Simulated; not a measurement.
# Pb15Zn5N5, PBE: a self-consistent calculation at fixed positions

Program: an electronic-structure code (development build), plane waves with its own PAW datasets. The cell is a slab in vacuum. It was generated, and needn't be a real material.

## Input

Lengths are in Å, energies in eV and positions fractional. Keys for the starting density, mixing and convergence are left out.

```yaml
crystal:
  lattice:
    - [4.893822, 0.0, 0.0]
    - [0.008867, 4.858181, 0.0]
    - [0.0, 0.0, 39.07113913]
  atoms:
    - { symbol: Pb, position: [0.49778, 0.517695, 0.22051253] }
    - { symbol: Pb, position: [0.506481, 0.503782, 0.34386201] }
    - { symbol: Pb, position: [0.521646, 0.498591, 0.47206801] }
    - { symbol: Pb, position: [0.545385, 0.516876, 0.59598985] }
    - { symbol: Pb, position: [0.551779, 0.530387, 0.71937797] }
    - { symbol: Pb, position: [0.02536, 0.499467, 0.28164456] }
    - { symbol: Pb, position: [0.005307, 0.514818, 0.40872202] }
    - { symbol: Pb, position: [0.009685, 0.499775, 0.53023042] }
    - { symbol: Pb, position: [0.017667, 0.498355, 0.65618652] }
    - { symbol: Pb, position: [0.027944, 0.483718, 0.7800841] }
    - { symbol: Pb, position: [0.501625, 0.991362, 0.28197611] }
    - { symbol: Pb, position: [0.51628, 0.015049, 0.40962144] }
    - { symbol: Pb, position: [0.523679, 0.995532, 0.53030679] }
    - { symbol: Pb, position: [0.528372, 0.995031, 0.65782003] }
    - { symbol: Pb, position: [0.537965, 0.00528, 0.78198987] }
    - { symbol: Zn, position: [0.997455, 0.994075, 0.21755189] }
    - { symbol: Zn, position: [0.014048, 0.998098, 0.34519542] }
    - { symbol: Zn, position: [0.030589, 0.012453, 0.47119644] }
    - { symbol: Zn, position: [0.012512, 0.00576, 0.59355934] }
    - { symbol: Zn, position: [0.03568, 0.012455, 0.72040139] }
    - { symbol: "N", position: [0.527674, 0.495389, 0.28369858] }
    - { symbol: "N", position: [0.513875, 0.51438, 0.40552596] }
    - { symbol: "N", position: [0.525293, 0.516815, 0.5326771] }
    - { symbol: "N", position: [0.533444, 0.50635, 0.658024] }
    - { symbol: "N", position: [0.532157, 0.517514, 0.78244812] }
kpoints:
  mp_grid: { grid: [4, 4, 1], shift: [0.5, 0.5, 0.0] }
magnetization:
  spin_polarized: false
scf:
  occupations: { method: fermi_dirac }
  lower_state_search: "off"
hamiltonian:
  pseudopotentials: { kind: paw }
  xc: pbe
efield:
  axis: 3
  dipole_correction: true
basis:
  ecutwfc: 420
```

## Result

- Free energy: -197094.1638 eV per cell, -7883.7666 eV per atom (its zero depends on the PAW datasets)
- Energy extrapolated to zero smearing: -197093.8780 eV per cell
- Valence electrons: 295
- k-points at the start of the run: 8
- Spin: not polarised

Electrons near each atom are the smooth valence density's integral over a sphere (radii in Å: Pb 1.40, Zn 1.40, N 1.02). The spheres may overlap, only waves up to 11 Å⁻¹ are summed, and the values aren't ionic charges.

| Atom | Electrons |
|---|---|
| Pb 1 | 11.91 |
| Pb 2 | 11.99 |
| Pb 3 | 11.99 |
| Pb 4 | 11.97 |
| Pb 5 | 12.00 |
| Pb 6 | 11.99 |
| Pb 7 | 11.97 |
| Pb 8 | 11.99 |
| Pb 9 | 11.99 |
| Pb 10 | 11.96 |
| Pb 11 | 12.00 |
| Pb 12 | 11.98 |
| Pb 13 | 12.01 |
| Pb 14 | 12.00 |
| Pb 15 | 11.96 |
| Zn 16 | 10.84 |
| Zn 17 | 10.87 |
| Zn 18 | 10.90 |
| Zn 19 | 10.88 |
| Zn 20 | 10.89 |
| N 21 | 4.72 |
| N 22 | 4.69 |
| N 23 | 4.73 |
| N 24 | 4.73 |
| N 25 | 4.61 |

Long-wave Fourier components of the smooth valence density, as its integral over the cell times exp(-iG·r), in electrons:

| h k l | d, Å | Re | Im |
|---|---|---|---|
| 0 0 1 | 39.071 | -139 | 4.41 |
| 0 0 2 | 19.536 | -52.8 | 2.46 |
| 0 0 3 | 13.024 | 18.0 | -2.37 |
| 0 0 4 | 9.768 | 42.0 | -4.05 |
| 0 0 5 | 7.814 | 9.27 | -2.65 |
| 0 0 6 | 6.512 | -17.5 | 6.99 |
| 0 0 7 | 5.582 | -24.9 | 10.6 |
| 1 0 0 | 4.894 | -23.0 | 7.45 |
| 0 0 8 | 4.884 | 1.87 | -24.1 |
| 0 1 0 | 4.858 | -23.7 | 3.97 |
| 1 0 1 | 4.856 | 4.51 | -5.31 |
| 1 0 -1 | 4.856 | 17.0 | -2.98 |
| 0 1 1 | 4.821 | 12.6 | -3.17 |
| 0 1 -1 | 4.821 | 10.3 | 0.40 |

This state isn't known to be the ground state.
